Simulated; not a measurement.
# FeO3Bi, a composed functional: a self-consistent calculation at fixed positions

Program: an electronic-structure code (development build), plane waves with its own PAW datasets. The cell matches entry 1531017 of the Crystallography Open Database, at 0.984 times its volume per atom.

## Input

Lengths are in Å, energies in eV and positions fractional. Keys for the starting density, mixing and convergence are left out.

```yaml
crystal:
  lattice:
    - [3.93055487, 0.0, 0.0]
    - [0.02744029, 3.93045541, 0.0]
    - [0.02744029, 0.02725132, 3.9303659]
  atoms:
    - { symbol: Fe, position: [0.5, 0.5, 0.5] }
    - { symbol: O, position: [0.0, 0.5, 0.5] }
    - { symbol: O, position: [0.5, 0.0, 0.5] }
    - { symbol: O, position: [0.5, 0.5, 0.0] }
    - { symbol: Bi, position: [0.0, 0.0, 0.0] }
kpoints:
  mp_grid: { grid: [3, 3, 3], shift: [0, 0, 0] }
magnetization:
  spin_polarized: false
scf:
  occupations: { method: gaussian, width: 0.2541 }
hamiltonian:
  pseudopotentials: { kind: paw }
  xc: { preset: r2scan0, exx: 0.122 }
basis:
  ecutwfc: 500
```

## Result

The hybrid ran on the mesh above. Its free energy and density were then corrected to a 5×5×5 mesh, by adding the change that an r2SCAN run showed between the two meshes.

- Free energy: -18595.9503 eV per cell, -3719.1901 eV per atom (its zero depends on the PAW datasets)
- Valence electrons: 49
- k-points at the start of the run: 6
- Spin: not polarised

Electrons near each atom are the smooth valence density's integral over a sphere (radii in Å: Fe 1.40, O 0.95, Bi 1.40). The spheres may overlap, only waves up to 11 Å⁻¹ are summed, and the values aren't ionic charges.

| Atom | Electrons |
|---|---|
| Fe 1 | 16.42 |
| O 2 | 5.66 |
| O 3 | 5.66 |
| O 4 | 5.66 |
| Bi 5 | 12.26 |

Long-wave Fourier components of the smooth valence density, as the integral over the cell of the density times exp(-iG·r), in electrons:

| h k l | d, Å | Re | Im |
|---|---|---|---|
| 0 0 1 | 3.930 | -8.17 | 0.00 |
| 1 0 0 | 3.930 | -8.17 | 0.00 |
| 0 1 0 | 3.930 | -8.17 | 0.00 |
| 1 0 1 | 2.789 | 13.7 | 0.00 |
| 0 1 1 | 2.789 | 13.7 | 0.00 |
| 1 1 0 | 2.789 | 13.7 | 0.00 |
| 0 1 -1 | 2.770 | 13.6 | 0.00 |
| 1 0 -1 | 2.770 | 13.6 | 0.00 |
| 1 -1 0 | 2.770 | 13.6 | 0.00 |
| 1 1 1 | 2.285 | 6.82 | 0.00 |
| 1 -1 -1 | 2.264 | 6.70 | 0.00 |
| 1 1 -1 | 2.264 | 6.70 | 0.00 |
| 1 -1 1 | 2.264 | 6.70 | 0.00 |
| 0 0 2 | 1.965 | 21.3 | 0.00 |

This state isn't known to be the ground state. Spin polarisation was switched off, and a magnetic state may lie much lower.
